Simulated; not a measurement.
# Pb2U2, a composed functional: a self-consistent calculation at fixed positions

Program: an electronic-structure code (development build), plane waves with its own PAW datasets. The cell matches entry 2310899 of the Crystallography Open Database, at 1.024 times its volume per atom.

## Input

Lengths are in Å, energies in eV and positions fractional. Keys for the starting density, mixing and convergence are left out.

```yaml
crystal:
  lattice:
    - [-2.30770772, 2.30770772, 5.30082327]
    - [2.30770772, -2.30770772, 5.30082327]
    - [2.30770772, 2.30770772, -5.30082327]
  atoms:
    - { symbol: Pb, position: [0.5, 0.5, 0.0] }
    - { symbol: Pb, position: [0.25, 0.75, 0.5] }
    - { symbol: U, position: [0.0, 0.0, 0.0] }
    - { symbol: U, position: [0.75, 0.25, 0.5] }
kpoints:
  mp_grid: { grid: [4, 4, 6], shift: [0.0, 0.0, 0.0] }
magnetization:
  spin_polarized: false
scf:
  occupations: { method: fermi_dirac }
  lower_state_search: standard
hamiltonian:
  pseudopotentials: { kind: paw }
  xc: { exchange: r2scan, correlation: pbe }
basis:
  ecutwfc: 500
```

## Result

- Free energy: -52029.3708 eV per cell, -13007.3427 eV per atom (its zero depends on the PAW datasets)
- Energy extrapolated to zero smearing: -52029.1708 eV per cell
- Valence electrons: 56
- k-points at the start of the run: 34
- Spin: not polarised

Electrons near each atom are the smooth valence density's integral over a sphere (radii in Å: Pb 1.40, U 1.40). The spheres may overlap, only waves up to 11 Å⁻¹ are summed, and the values aren't ionic charges.

| Atom | Electrons |
|---|---|
| Pb 1 | 12.20 |
| Pb 2 | 12.20 |
| U 3 | 10.83 |
| U 4 | 10.83 |

Long-wave Fourier components of the smooth valence density, as the integral over the cell of the density times exp(-iG·r), in electrons:

| h k l | d, Å | Re | Im |
|---|---|---|---|
| 0 1 0 | 4.232 | -1.56 | 1.56 |
| 0 1 -1 | 4.232 | -1.56 | -1.56 |
| 1 0 0 | 4.232 | -1.56 | -1.56 |
| 1 0 -1 | 4.232 | -1.56 | 1.56 |
| 1 2 -2 | 2.806 | -2.32 | 2.32 |
| 1 2 -1 | 2.806 | -2.32 | -2.32 |
| 2 1 -2 | 2.806 | -2.32 | -2.32 |
| 2 1 -1 | 2.806 | -2.32 | 2.32 |
| 0 2 -1 | 2.779 | 23.2 | 0.00 |
| 1 1 0 | 2.779 | 23.2 | 0.00 |
| 1 1 -2 | 2.779 | 23.2 | 0.00 |
| 2 0 -1 | 2.779 | 23.2 | 0.00 |
| 2 2 -2 | 2.650 | 21.6 | 0.00 |
| 1 -1 1 | 2.308 | 17.0 | 0.00 |

This state isn't known to be the ground state.
